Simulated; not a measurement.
# Cl12Mo4, a composed functional: a self-consistent calculation at fixed positions

Program: an electronic-structure code (development build), plane waves with its own PAW datasets. The cell is a slab in vacuum. It was generated, and needn't be a real material.

## Input

Lengths are in Å, energies in eV and positions fractional. Keys for the starting density, mixing and convergence are left out.

```yaml
crystal:
  lattice:
    - [5.79503, 0.0, 0.0]
    - [-2.717861, -5.143273, 0.0]
    - [0.0, 0.0, 21.936552]
  atoms:
    - { symbol: Cl, position: [0.610045, 0.006093, 0.156594] }
    - { symbol: Cl, position: [0.999412, 0.358, 0.314334] }
    - { symbol: Cl, position: [0.316797, 0.997061, 0.048825] }
    - { symbol: Cl, position: [0.972635, 0.692527, 0.431747] }
    - { symbol: Mo, position: [0.945287, 0.003837, 0.240247] }
    - { symbol: Mo, position: [0.981203, 0.965944, 0.499646] }
    - { symbol: Cl, position: [0.972147, 0.647899, 0.174172] }
    - { symbol: Cl, position: [0.336728, 0.046856, 0.286839] }
    - { symbol: Cl, position: [0.019798, 0.309761, 0.020561] }
    - { symbol: Cl, position: [0.662936, 0.019943, 0.438036] }
    - { symbol: Mo, position: [0.735097, 0.322332, 0.236798] }
    - { symbol: Mo, position: [0.291333, 0.727813, 0.509855] }
    - { symbol: Cl, position: [0.384851, 0.361075, 0.177999] }
    - { symbol: Cl, position: [0.627634, 0.645598, 0.304413] }
    - { symbol: Cl, position: [0.62683, 0.662833, 0.031195] }
    - { symbol: Cl, position: [0.334728, 0.330922, 0.447573] }
kpoints:
  mp_grid: { grid: [4, 4, 1], shift: [0.0, 0.5, 0.0] }
magnetization:
  spin_polarized: false
scf:
  occupations: { method: cold, width: 0.1177 }
  lower_state_search: "off"
hamiltonian:
  pseudopotentials: { kind: paw }
  xc: { exchange: { pbe: 0.21, b88: 0.79 }, correlation: pbe }
basis:
  ecutwfc: 420
```

## Result

- Free energy: -32860.3512 eV per cell, -2053.7720 eV per atom (its zero depends on the PAW datasets)
- Energy extrapolated to zero smearing: -32860.3496 eV per cell
- Valence electrons: 140
- k-points at the start of the run: 8
- Spin: not polarised

Electrons near each atom are the smooth valence density's integral over a sphere (radii in Å: Cl 1.28, Mo 1.40). The spheres may overlap, only waves up to 11 Å⁻¹ are summed, and the values aren't ionic charges.

| Atom | Electrons |
|---|---|
| Cl 1 | 6.15 |
| Cl 2 | 6.32 |
| Cl 3 | 5.90 |
| Cl 4 | 6.37 |
| Mo 5 | 12.43 |
| Mo 6 | 12.63 |
| Cl 7 | 6.29 |
| Cl 8 | 6.34 |
| Cl 9 | 5.86 |
| Cl 10 | 6.22 |
| Mo 11 | 12.89 |
| Mo 12 | 12.30 |
| Cl 13 | 6.19 |
| Cl 14 | 6.20 |
| Cl 15 | 5.87 |
| Cl 16 | 6.18 |

Long-wave Fourier components of the smooth valence density, as the integral over the cell of the density times exp(-iG·r), in electrons:

| h k l | d, Å | Re | Im |
|---|---|---|---|
| 0 0 1 | 21.937 | -21.0 | -76.4 |
| 0 0 2 | 10.968 | 6.53 | -4.27 |
| 0 0 3 | 7.312 | -25.9 | 9.78 |
| 0 0 4 | 5.484 | 53.0 | 7.71 |
| 0 1 0 | 5.143 | 14.2 | 0.89 |
| 1 0 0 | 5.124 | 12.3 | 4.44 |
| 0 1 1 | 5.008 | -19.7 | -18.0 |
| 0 1 -1 | 5.008 | 3.41 | -8.52 |
| 1 0 1 | 4.989 | 5.07 | 3.47 |
| 1 0 -1 | 4.989 | -23.9 | 13.8 |
| 1 -1 0 | 4.973 | 3.67 | -1.16 |
| 1 -1 1 | 4.850 | -7.50 | -3.25 |
| 1 -1 -1 | 4.850 | 4.19 | -0.29 |
| 0 1 2 | 4.657 | 6.39 | 19.2 |

This state isn't known to be the ground state.
